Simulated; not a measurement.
# Tl2Ba3Br2O5, PBE: a self-consistent calculation at fixed positions

Program: an electronic-structure code (development build), plane waves with its own PAW datasets. The cell is disordered. It was generated, and needn't be a real material.

## Input

Lengths are in Å, energies in eV and positions fractional. Keys for the starting density, mixing and convergence are left out.

```yaml
crystal:
  lattice:
    - [7.13619, 0.603825, 0.296581]
    - [-0.36793, 6.835086, 0.911713]
    - [1.281996, 1.469494, 5.711653]
  atoms:
    - { symbol: Tl, position: [0.625166, 0.020062, 0.478307] }
    - { symbol: Tl, position: [0.518193, 0.567196, 0.526092] }
    - { symbol: Ba, position: [0.525693, 0.036941, 0.001548] }
    - { symbol: Ba, position: [0.923588, 0.372602, 0.001026] }
    - { symbol: Ba, position: [0.213315, 0.274082, 0.447778] }
    - { symbol: Br, position: [0.877333, 0.713846, 0.514126] }
    - { symbol: Br, position: [0.215816, 0.806647, 0.512312] }
    - { symbol: O, position: [0.124028, 0.981549, 0.170997] }
    - { symbol: O, position: [0.802847, 0.666879, 0.20812] }
    - { symbol: O, position: [0.26492, 0.878698, 0.823901] }
    - { symbol: O, position: [0.924265, 0.928612, 0.055199] }
    - { symbol: O, position: [0.568827, 0.583226, 0.887855] }
kpoints:
  mp_grid: { grid: [3, 3, 4], shift: [0.5, 0.5, 0.0] }
magnetization:
  spin_polarized: false
scf:
  occupations: { method: fermi_dirac, width: 0.0981 }
  lower_state_search: "off"
hamiltonian:
  pseudopotentials: { kind: paw }
  xc: pbe
basis:
  ecutwfc: 420
```

## Result

- Free energy: -49129.0161 eV per cell, -4094.0847 eV per atom (its zero depends on the PAW datasets)
- Energy extrapolated to zero smearing: -49128.8874 eV per cell
- Valence electrons: 100
- k-points at the start of the run: 19
- Spin: not polarised

Electrons near each atom are the smooth valence density's integral over a sphere (radii in Å: Tl 1.40, Ba 1.40, Br 1.40, O 0.95). The spheres may overlap, only waves up to 11 Å⁻¹ are summed, and the values aren't ionic charges.

| Atom | Electrons |
|---|---|
| Tl 1 | 11.37 |
| Tl 2 | 11.41 |
| Ba 3 | 7.42 |
| Ba 4 | 7.38 |
| Ba 5 | 7.37 |
| Br 6 | 6.24 |
| Br 7 | 6.21 |
| O 8 | 5.41 |
| O 9 | 5.45 |
| O 10 | 5.38 |
| O 11 | 5.33 |
| O 12 | 5.41 |

Long-wave Fourier components of the smooth valence density, as its integral over the cell times exp(-iG·r), in electrons:

| h k l | d, Å | Re | Im |
|---|---|---|---|
| 1 0 0 | 6.884 | -7.65 | 5.66 |
| 0 1 0 | 6.442 | 9.67 | 14.6 |
| 0 0 1 | 5.423 | -7.74 | -4.50 |
| 0 1 1 | 5.159 | 2.78 | -10.9 |
| 1 0 1 | 4.982 | 17.7 | -6.89 |
| 1 -1 0 | 4.869 | 7.44 | -5.45 |
| 1 1 1 | 4.619 | 8.57 | -1.49 |
| 1 1 0 | 4.554 | -1.10 | -8.01 |
| 1 0 -1 | 3.782 | 7.06 | 12.8 |
| 1 -1 -1 | 3.767 | -1.58 | 0.29 |
| 0 1 -1 | 3.566 | 7.12 | 2.73 |
| 1 -1 1 | 3.494 | -6.40 | -12.9 |
| 2 0 0 | 3.442 | 4.81 | -7.90 |
| 2 0 1 | 3.356 | 6.92 | 13.4 |

This state isn't known to be the ground state.
